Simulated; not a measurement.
# TlSc3B, a composed functional +U: a self-consistent calculation at fixed positions

Program: an electronic-structure code (development build), plane waves with its own PAW datasets. The cell matches entry 1511325 of the Crystallography Open Database, at 1.000 times its volume per atom.

## Input

Lengths are in Å, energies in eV and positions fractional. Keys for the starting density, mixing and convergence are left out.

```yaml
crystal:
  lattice:
    - [4.519754, 0.0, 0.0]
    - [0.0, 4.519754, 0.0]
    - [0.0, 0.0, 4.519754]
  atoms:
    - { symbol: Tl, position: [0.0, 0.0, 0.0] }
    - { symbol: Sc, position: [0.0, 0.5, 0.5] }
    - { symbol: Sc, position: [0.5, 0.0, 0.5] }
    - { symbol: Sc, position: [0.5, 0.5, 0.0] }
    - { symbol: B, position: [0.5, 0.5, 0.5] }
kpoints:
  mp_grid: { grid: [4, 4, 4], shift: [0.0, 0.0, 0.0] }
magnetization:
  spin_polarized: false
scf:
  occupations: { method: fermi_dirac, width: 0.0496 }
  lower_state_search: "off"
hamiltonian:
  pseudopotentials: { kind: paw }
  xc: { exchange: { slater: 0.43, b88: 0.57 }, correlation: lyp }
  hubbard:
    projectors: all-electron-ortho-atomic
    sites: [{ species: Sc, l: d, u_eff: 7.16 }]
basis:
  ecutwfc: 420
```

## Result

- Free energy: -17753.5218 eV per cell, -3550.7044 eV per atom (its zero depends on the PAW datasets)
- Energy extrapolated to zero smearing: -17753.5103 eV per cell
- Valence electrons: 49
- k-points at the start of the run: 10
- Spin: not polarised

Electrons near each atom are the smooth valence density's integral over a sphere (radii in Å: Tl 1.40, Sc 1.40, B 1.15). The spheres may overlap, only waves up to 11 Å⁻¹ are summed, and the values aren't ionic charges.

| Atom | Electrons |
|---|---|
| Tl 1 | 11.62 |
| Sc 2 | 9.59 |
| Sc 3 | 9.59 |
| Sc 4 | 9.59 |
| B 5 | 3.29 |

Eigenvalues of the Hubbard occupation matrices (for one spin):

- Sc 2 3d: 0.04 0.11 0.11 0.13 0.36
- Sc 3 3d: 0.04 0.11 0.11 0.13 0.36
- Sc 4 3d: 0.04 0.11 0.11 0.13 0.36

Long-wave Fourier components of the smooth valence density, as its integral over the cell times exp(-iG·r), in electrons:

| h k l | d, Å | Re | Im |
|---|---|---|---|
| 0 0 1 | 4.520 | -0.97 | 0.00 |
| 0 1 0 | 4.520 | -0.97 | 0.00 |
| 1 0 0 | 4.520 | -0.97 | 0.00 |
| 0 1 1 | 3.196 | 2.79 | 0.00 |
| 0 1 -1 | 3.196 | 2.79 | 0.00 |
| 1 0 1 | 3.196 | 2.79 | 0.00 |
| 1 0 -1 | 3.196 | 2.79 | 0.00 |
| 1 1 0 | 3.196 | 2.79 | 0.00 |
| 1 -1 0 | 3.196 | 2.79 | 0.00 |
| 1 1 1 | 2.610 | 21.0 | 0.00 |
| 1 1 -1 | 2.610 | 21.0 | 0.00 |
| 1 -1 1 | 2.610 | 21.0 | 0.00 |
| 1 -1 -1 | 2.610 | 21.0 | 0.00 |
| 0 0 2 | 2.260 | 19.6 | 0.00 |

This state isn't known to be the ground state.
